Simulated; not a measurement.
# ZnPtC6N6, a composed functional: a self-consistent calculation at fixed positions

Program: an electronic-structure code (development build), plane waves with its own PAW datasets. The cell is strained, with displaced atoms. It was generated, and needn't be a real material.

## Input

Lengths are in Å, energies in eV and positions fractional. Keys for the starting density, mixing and convergence are left out.

```yaml
crystal:
  lattice:
    - [0.00923452, 5.20681188, 5.2014563]
    - [5.2552363, -0.12636224, 5.33705307]
    - [5.33358381, 5.42075615, -0.20470976]
  atoms:
    - { symbol: Zn, position: [0.48798141, 0.50376508, 0.50755942] }
    - { symbol: Pt, position: [0.99215851, 0.99929269, 0.00178653] }
    - { symbol: C, position: [0.19828721, 0.19117601, 0.80006568] }
    - { symbol: C, position: [0.80279357, 0.80374589, 0.1955618] }
    - { symbol: C, position: [0.80384906, 0.18592153, 0.20810244] }
    - { symbol: C, position: [0.19215349, 0.80865907, 0.80340082] }
    - { symbol: C, position: [0.18973539, 0.81028197, 0.1998343] }
    - { symbol: C, position: [0.80365906, 0.19486066, 0.80861017] }
    - { symbol: "N", position: [0.29400284, 0.30643409, 0.69975083] }
    - { symbol: "N", position: [0.70103019, 0.69661968, 0.30038032] }
    - { symbol: "N", position: [0.70352257, 0.29620351, 0.29655689] }
    - { symbol: "N", position: [0.2968906, 0.7156911, 0.69112894] }
    - { symbol: "N", position: [0.29759941, 0.70257353, 0.29792629] }
    - { symbol: "N", position: [0.70361093, 0.29968332, 0.69897716] }
kpoints:
  mp_grid: { grid: [3, 3, 3], shift: [0.5, 0.0, 0.0] }
magnetization:
  spin_polarized: false
scf:
  occupations: { method: fermi_dirac, width: 0.0159 }
  lower_state_search: "off"
hamiltonian:
  pseudopotentials: { kind: paw }
  xc:
    exchange: { pbe: { weight: 1.0, kappa: 1.287, mu: 0.2211 } }
    correlation: lyp
basis:
  ecutwfc: 420
```

## Result

- Free energy: -19669.8683 eV per cell, -1404.9906 eV per atom (its zero depends on the PAW datasets)
- Energy extrapolated to zero smearing: -19669.8683 eV per cell
- Valence electrons: 84
- k-points at the start of the run: 14
- Spin: not polarised

Electrons near each atom are the smooth valence density's integral over a sphere (radii in Å: Zn 1.40, Pt 1.40, C 1.06, N 1.02). The spheres may overlap, only waves up to 11 Å⁻¹ are summed, and the values aren't ionic charges.

| Atom | Electrons |
|---|---|
| Zn 1 | 11.33 |
| Pt 2 | 17.39 |
| C 3 | 4.68 |
| C 4 | 4.78 |
| C 5 | 5.09 |
| C 6 | 4.93 |
| C 7 | 4.81 |
| C 8 | 4.76 |
| N 9 | 5.38 |
| N 10 | 5.41 |
| N 11 | 5.61 |
| N 12 | 5.52 |
| N 13 | 5.45 |
| N 14 | 5.39 |

Long-wave Fourier components of the smooth valence density, as its integral over the cell times exp(-iG·r), in electrons:

| h k l | d, Å | Re | Im |
|---|---|---|---|
| 0 0 1 | 6.361 | 2.86 | 0.05 |
| 0 1 0 | 6.238 | 4.15 | 0.49 |
| 1 1 1 | 6.048 | 3.48 | 0.59 |
| 1 0 0 | 6.034 | 3.86 | 0.04 |
| 1 0 1 | 5.368 | 43.9 | 1.23 |
| 1 1 0 | 5.363 | 43.9 | 1.00 |
| 0 1 1 | 5.289 | 43.5 | -0.89 |
| 0 1 -1 | 3.920 | 14.6 | 0.23 |
| 1 1 2 | 3.798 | 13.9 | 0.34 |
| 1 0 -1 | 3.789 | 13.8 | 2.07 |
| 1 2 1 | 3.743 | 14.1 | 0.21 |
| 1 -1 0 | 3.738 | 13.8 | 1.18 |
| 2 1 1 | 3.680 | 13.8 | 1.71 |
| 1 0 2 | 3.308 | 2.16 | 0.41 |

This state isn't known to be the ground state.
